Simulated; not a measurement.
# K2Na6F16, a composed functional: a self-consistent calculation at fixed positions

Program: an electronic-structure code (development build), plane waves with its own PAW datasets. The cell is a slab in vacuum. It was generated, and needn't be a real material.

## Input

Lengths are in Å, energies in eV and positions fractional. Keys for the starting density, mixing and convergence are left out.

```yaml
crystal:
  lattice:
    - [5.549452, 0.0, 0.0]
    - [-2.777719, 6.153355, 0.0]
    - [0.0, 0.0, 18.296126]
  atoms:
    - { symbol: K, position: [0.085245, 0.1603, 0.116141] }
    - { symbol: K, position: [0.276602, 0.56754, 0.389022] }
    - { symbol: Na, position: [0.373608, 0.770481, 0.185729] }
    - { symbol: Na, position: [0.563607, 0.161594, 0.459141] }
    - { symbol: Na, position: [0.787576, 0.567993, 0.047215] }
    - { symbol: Na, position: [0.955269, 0.958752, 0.319265] }
    - { symbol: Na, position: [0.693604, 0.365615, 0.255785] }
    - { symbol: Na, position: [0.860069, 0.763268, 0.526113] }
    - { symbol: F, position: [0.264659, 0.08471, 0.211081] }
    - { symbol: F, position: [0.470553, 0.479523, 0.481529] }
    - { symbol: F, position: [0.802679, 0.07523, 0.207857] }
    - { symbol: F, position: [0.993036, 0.466624, 0.48072] }
    - { symbol: F, position: [0.718532, 0.892189, 0.086142] }
    - { symbol: F, position: [0.895225, 0.279655, 0.355452] }
    - { symbol: F, position: [0.17059, 0.888997, 0.086817] }
    - { symbol: F, position: [0.371802, 0.293801, 0.353649] }
    - { symbol: F, position: [0.361432, 0.258778, 0.020876] }
    - { symbol: F, position: [0.565051, 0.675056, 0.291595] }
    - { symbol: F, position: [0.898032, 0.266927, 0.020086] }
    - { symbol: F, position: [0.08859, 0.667546, 0.292019] }
    - { symbol: F, position: [0.992454, 0.443363, 0.148797] }
    - { symbol: F, position: [0.185362, 0.855058, 0.419397] }
    - { symbol: F, position: [0.45716, 0.442031, 0.149377] }
    - { symbol: F, position: [0.652114, 0.84016, 0.421025] }
kpoints:
  mp_grid: { grid: [4, 3, 1], shift: [0.0, 0.0, 0.0] }
magnetization:
  spin_polarized: false
scf:
  occupations: { method: fermi_dirac }
  lower_state_search: "off"
hamiltonian:
  pseudopotentials: { kind: paw }
  xc: { exchange: { slater: 0.65, pbe: 0.35 }, correlation: vwn5 }
basis:
  ecutwfc: 420
```

## Result

- Free energy: -24725.6690 eV per cell, -1030.2362 eV per atom (its zero depends on the PAW datasets)
- Energy extrapolated to zero smearing: -24724.9147 eV per cell
- Valence electrons: 184
- k-points at the start of the run: 7
- Spin: not polarised

Electrons near each atom are the smooth valence density's integral over a sphere (radii in Å: K 1.40, Na 1.40, F 0.96). The spheres may overlap, only waves up to 11 Å⁻¹ are summed, and the values aren't ionic charges.

| Atom | Electrons |
|---|---|
| K 1 | 8.41 |
| K 2 | 8.32 |
| Na 3 | 8.27 |
| Na 4 | 8.22 |
| Na 5 | 8.21 |
| Na 6 | 8.31 |
| Na 7 | 8.29 |
| Na 8 | 8.16 |
| F 9 | 6.50 |
| F 10 | 6.54 |
| F 11 | 6.51 |
| F 12 | 6.53 |
| F 13 | 6.48 |
| F 14 | 6.52 |
| F 15 | 6.49 |
| F 16 | 6.50 |
| F 17 | 6.44 |
| F 18 | 6.51 |
| F 19 | 6.43 |
| F 20 | 6.51 |
| F 21 | 6.50 |
| F 22 | 6.54 |
| F 23 | 6.49 |
| F 24 | 6.55 |

Long-wave Fourier components of the smooth valence density, as its integral over the cell times exp(-iG·r), in electrons:

| h k l | d, Å | Re | Im |
|---|---|---|---|
| 0 0 1 | 18.296 | -10.2 | -107 |
| 0 0 2 | 9.148 | 14.1 | -2.47 |
| 0 1 0 | 6.153 | -8.41 | -3.40 |
| 0 0 3 | 6.099 | -9.34 | -34.9 |
| 0 1 1 | 5.832 | 4.97 | -15.3 |
| 0 1 -1 | 5.832 | 9.48 | -15.5 |
| 0 1 2 | 5.106 | -10.1 | -6.45 |
| 0 1 -2 | 5.106 | -5.65 | 3.02 |
| 1 -1 0 | 5.060 | 7.96 | -2.13 |
| 1 0 0 | 5.058 | 7.45 | 4.44 |
| 1 -1 1 | 4.877 | 9.60 | -1.98 |
| 1 -1 -1 | 4.877 | -0.30 | 0.41 |
| 1 0 1 | 4.875 | 3.82 | -3.97 |
| 1 0 -1 | 4.875 | 11.4 | 0.98 |

This state isn't known to be the ground state.
